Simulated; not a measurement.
# TlKSe2, PBEsol with spin-orbit coupling: a self-consistent calculation at fixed positions

Program: an electronic-structure code (development build), plane waves with its own PAW datasets. The cell is a known structure type with other elements put in, at an estimated volume. It was generated, and needn't be a real material.

## Input

Lengths are in Å, energies in eV and positions fractional. Keys for the starting density, mixing and convergence are left out.

```yaml
crystal:
  lattice:
    - [4.291741, 0.0, 0.0]
    - [-2.145871, 3.716761, 0.0]
    - [-2.145871, 1.238917, 7.725521]
  atoms:
    - { symbol: Tl, position: [0.5, 0.5, 0.5] }
    - { symbol: K, position: [0.0, 0.0, 0.0] }
    - { symbol: Se, position: [0.23852, 0.76148, 0.71556] }
    - { symbol: Se, position: [0.76148, 0.23852, 0.28444] }
kpoints:
  mp_grid: { grid: [5, 5, 3], shift: [0.5, 0.5, 0.0] }
magnetization:
  noncollinear: true
  spin_orbit: true
scf:
  occupations: { method: fermi_dirac }
hamiltonian:
  pseudopotentials: { kind: paw_fr }
  xc: pbesol
basis:
  ecutwfc: 420
```

## Result

- Free energy: -23697.4827 eV per cell, -5924.3707 eV per atom (its zero depends on the PAW datasets)
- Energy extrapolated to zero smearing: -23697.4760 eV per cell
- Valence electrons: 54
- k-points at the start of the run: 24
- Spin: spinor wavefunctions, with every site's spin moment under 0.01 μB

Electrons near each atom are the smooth valence density's integral over a sphere (radii in Å: Tl 1.40, K 1.40, Se 1.40). The spheres may overlap, only waves up to 11 Å⁻¹ are summed, and the values aren't ionic charges.

| Atom | Electrons |
|---|---|
| Tl 1 | 11.07 |
| K 2 | 7.82 |
| Se 3 | 14.87 |
| Se 4 | 14.87 |

Long-wave Fourier components of the smooth valence density, as its integral over the cell times exp(-iG·r), in electrons:

| h k l | d, Å | Re | Im |
|---|---|---|---|
| 0 0 1 | 7.726 | -10.1 | 0.00 |
| 0 0 2 | 3.863 | -8.11 | 0.00 |
| 0 1 0 | 3.670 | -0.60 | 0.00 |
| 1 -1 -1 | 3.670 | -0.60 | 0.00 |
| 1 0 0 | 3.670 | -0.60 | 0.00 |
| 0 1 1 | 3.539 | -9.98 | 0.00 |
| 1 0 -1 | 3.539 | -9.98 | 0.00 |
| 1 -1 0 | 3.539 | -9.98 | 0.00 |
| 0 1 -1 | 3.128 | 33.8 | 0.00 |
| 1 -1 -2 | 3.128 | 33.8 | 0.00 |
| 1 0 1 | 3.128 | 33.8 | 0.00 |
| 0 1 2 | 2.900 | 5.75 | 0.00 |
| 1 -1 1 | 2.900 | 5.75 | 0.00 |
| 1 0 -2 | 2.900 | 5.75 | 0.00 |

This state isn't known to be the ground state.
